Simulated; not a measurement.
# Ba3In4O5, a composed functional: a self-consistent calculation at fixed positions

Program: an electronic-structure code (development build), plane waves with its own PAW datasets. The cell is a slab in vacuum. It was generated, and needn't be a real material.

## Input

Lengths are in Å, energies in eV and positions fractional. Keys for the starting density, mixing and convergence are left out.

```yaml
crystal:
  lattice:
    - [4.093554, 0.0, 0.0]
    - [1.915201, 12.645231, 0.0]
    - [0.0, 0.0, 16.491515]
  atoms:
    - { symbol: Ba, position: [0.465414, 0.03698, 0.161034] }
    - { symbol: Ba, position: [0.342404, 0.340511, 0.120756] }
    - { symbol: Ba, position: [0.621401, 0.7216, 0.201714] }
    - { symbol: In, position: [0.059911, 0.851041, 0.060653] }
    - { symbol: In, position: [0.904947, 0.170282, 0.013138] }
    - { symbol: In, position: [0.197301, 0.609467, 0.089752] }
    - { symbol: In, position: [0.754005, 0.465258, 0.232435] }
    - { symbol: O, position: [0.094805, 0.852579, 0.181176] }
    - { symbol: O, position: [0.581321, 0.831598, 0.056732] }
    - { symbol: O, position: [0.901421, 0.197924, 0.136759] }
    - { symbol: O, position: [0.425396, 0.177038, 0.028449] }
    - { symbol: O, position: [0.982605, 0.014866, 0.048917] }
kpoints:
  mp_grid: { grid: [5, 2, 1], shift: [0.0, 0.0, 0.0] }
magnetization:
  spin_polarized: false
scf:
  occupations: { method: fermi_dirac }
  lower_state_search: "off"
hamiltonian:
  pseudopotentials: { kind: paw }
  xc: { exchange: { b88: 0.5, slater: 0.5 }, correlation: pbe }
basis:
  ecutwfc: 420
```

## Result

- Free energy: -42360.1471 eV per cell, -3530.0123 eV per atom (its zero depends on the PAW datasets)
- Energy extrapolated to zero smearing: -42360.0910 eV per cell
- Valence electrons: 112
- k-points at the start of the run: 6
- Spin: not polarised

Electrons near each atom are the smooth valence density's integral over a sphere (radii in Å: Ba 1.40, In 1.40, O 0.95). The spheres may overlap, only waves up to 11 Å⁻¹ are summed, and the values aren't ionic charges.

| Atom | Electrons |
|---|---|
| Ba 1 | 7.34 |
| Ba 2 | 7.43 |
| Ba 3 | 7.45 |
| In 4 | 11.90 |
| In 5 | 11.85 |
| In 6 | 11.41 |
| In 7 | 11.40 |
| O 8 | 5.60 |
| O 9 | 5.59 |
| O 10 | 5.56 |
| O 11 | 5.61 |
| O 12 | 5.63 |

Long-wave Fourier components of the smooth valence density, as its integral over the cell times exp(-iG·r), in electrons:

| h k l | d, Å | Re | Im |
|---|---|---|---|
| 0 0 1 | 16.491 | 75.2 | -63.9 |
| 0 1 0 | 12.645 | 10.8 | 1.96 |
| 0 1 1 | 10.035 | 24.1 | 1.83 |
| 0 1 -1 | 10.035 | 11.3 | -5.06 |
| 0 0 2 | 8.246 | 13.7 | -64.2 |
| 0 1 2 | 6.907 | 28.2 | -14.8 |
| 0 1 -2 | 6.907 | 15.7 | 0.38 |
| 0 2 0 | 6.323 | -7.29 | -2.80 |
| 0 2 1 | 5.904 | -6.85 | -8.29 |
| 0 2 -1 | 5.904 | -15.5 | -5.27 |
| 0 0 3 | 5.497 | -6.52 | -28.5 |
| 0 1 3 | 5.041 | 13.6 | -22.8 |
| 0 1 -3 | 5.041 | 7.64 | 7.73 |
| 0 2 2 | 5.017 | -12.3 | -5.57 |

This state isn't known to be the ground state.
